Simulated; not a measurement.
# C5N2OH8, a composed functional: a self-consistent calculation at fixed positions

Program: an electronic-structure code (development build), plane waves with its own PAW datasets. The system is an isolated atom, molecule or cluster in a periodic box.

## Input

Lengths are in Å, energies in eV and positions fractional. Keys for the starting density, mixing and convergence are left out.

```yaml
crystal:
  lattice:
    - [18.563072, 0.0, 0.0]
    - [0.0, 15.803046, 0.0]
    - [0.0, 0.0, 14.598744]
  atoms:
    - { symbol: C, position: [0.63687369, 0.443812592, 0.535921066] }
    - { symbol: C, position: [0.616983129, 0.398240925, 0.454468839] }
    - { symbol: "N", position: [0.575760016, 0.448369967, 0.598852306] }
    - { symbol: C, position: [0.53216819, 0.506885831, 0.581245418] }
    - { symbol: C, position: [0.470068317, 0.564724362, 0.561514209] }
    - { symbol: O, position: [0.394050194, 0.534386697, 0.571118054] }
    - { symbol: C, position: [0.379472075, 0.534711118, 0.478032118] }
    - { symbol: "N", position: [0.405935806, 0.463865652, 0.434418486] }
    - { symbol: H, position: [0.684521359, 0.47020116, 0.541665478] }
    - { symbol: H, position: [0.661272456, 0.400144604, 0.401147694] }
    - { symbol: H, position: [0.564108131, 0.370577453, 0.430315622] }
    - { symbol: H, position: [0.484129708, 0.629422547, 0.549225063] }
    - { symbol: H, position: [0.315478641, 0.536799204, 0.48226791] }
    - { symbol: H, position: [0.393306204, 0.587288478, 0.4336856] }
    - { symbol: H, position: [0.384475261, 0.408903129, 0.478995588] }
    - { symbol: H, position: [0.453759033, 0.463537142, 0.424085306] }
kpoints:
  mp_grid: { grid: [1, 1, 1], shift: [0.0, 0.0, 0.0] }
magnetization:
  spin_polarized: false
scf:
  occupations: { method: fermi_dirac }
  lower_state_search: "off"
hamiltonian:
  pseudopotentials: { kind: paw }
  xc:
    exchange: { pbe: { weight: 1.0, kappa: 1.278, mu: 0.1761 } }
    correlation: lyp
basis:
  ecutwfc: 420
```

## Result

- Free energy: -2698.1722 eV per cell, -168.6358 eV per atom (its zero depends on the PAW datasets)
- Energy extrapolated to zero smearing: -2698.1721 eV per cell
- Valence electrons: 44
- k-points at the start of the run: 1
- Spin: not polarised

Electrons near each atom are the smooth valence density's integral over a sphere (radii in Å: C 1.06, N 1.02, O 0.95, H 0.66). The spheres may overlap, only waves up to 11 Å⁻¹ are summed, and the values aren't ionic charges.

| Atom | Electrons |
|---|---|
| C 1 | 4.55 |
| C 2 | 4.28 |
| N 3 | 5.39 |
| C 4 | 4.45 |
| C 5 | 4.31 |
| O 6 | 5.88 |
| C 7 | 5.07 |
| N 8 | 5.58 |
| H 9 | 1.01 |
| H 10 | 0.82 |
| H 11 | 0.81 |
| H 12 | 0.88 |
| H 13 | 0.79 |
| H 14 | 0.90 |
| H 15 | 0.75 |
| H 16 | 1.21 |

Long-wave Fourier components of the smooth valence density, as its integral over the cell times exp(-iG·r), in electrons:

| h k l | d, Å | Re | Im |
|---|---|---|---|
| 1 0 0 | 18.563 | -34.9 | -1.70 |
| 0 1 0 | 15.803 | -40.1 | -3.35 |
| 0 0 1 | 14.599 | -39.4 | 4.62 |
| 1 1 0 | 12.033 | 37.2 | 4.39 |
| 1 -1 0 | 12.033 | 26.5 | 0.23 |
| 1 0 1 | 11.475 | 29.8 | -2.64 |
| 1 0 -1 | 11.475 | 32.5 | 6.26 |
| 0 1 1 | 10.723 | 34.2 | -1.74 |
| 0 1 -1 | 10.723 | 37.6 | 7.53 |
| 1 1 1 | 9.285 | -30.4 | 0.73 |
| 1 1 -1 | 9.285 | -36.1 | -8.94 |
| 1 -1 1 | 9.285 | -23.4 | 3.34 |
| 1 -1 -1 | 9.285 | -23.5 | -4.50 |
| 2 0 0 | 9.281 | 13.9 | 3.45 |

This state isn't known to be the ground state.
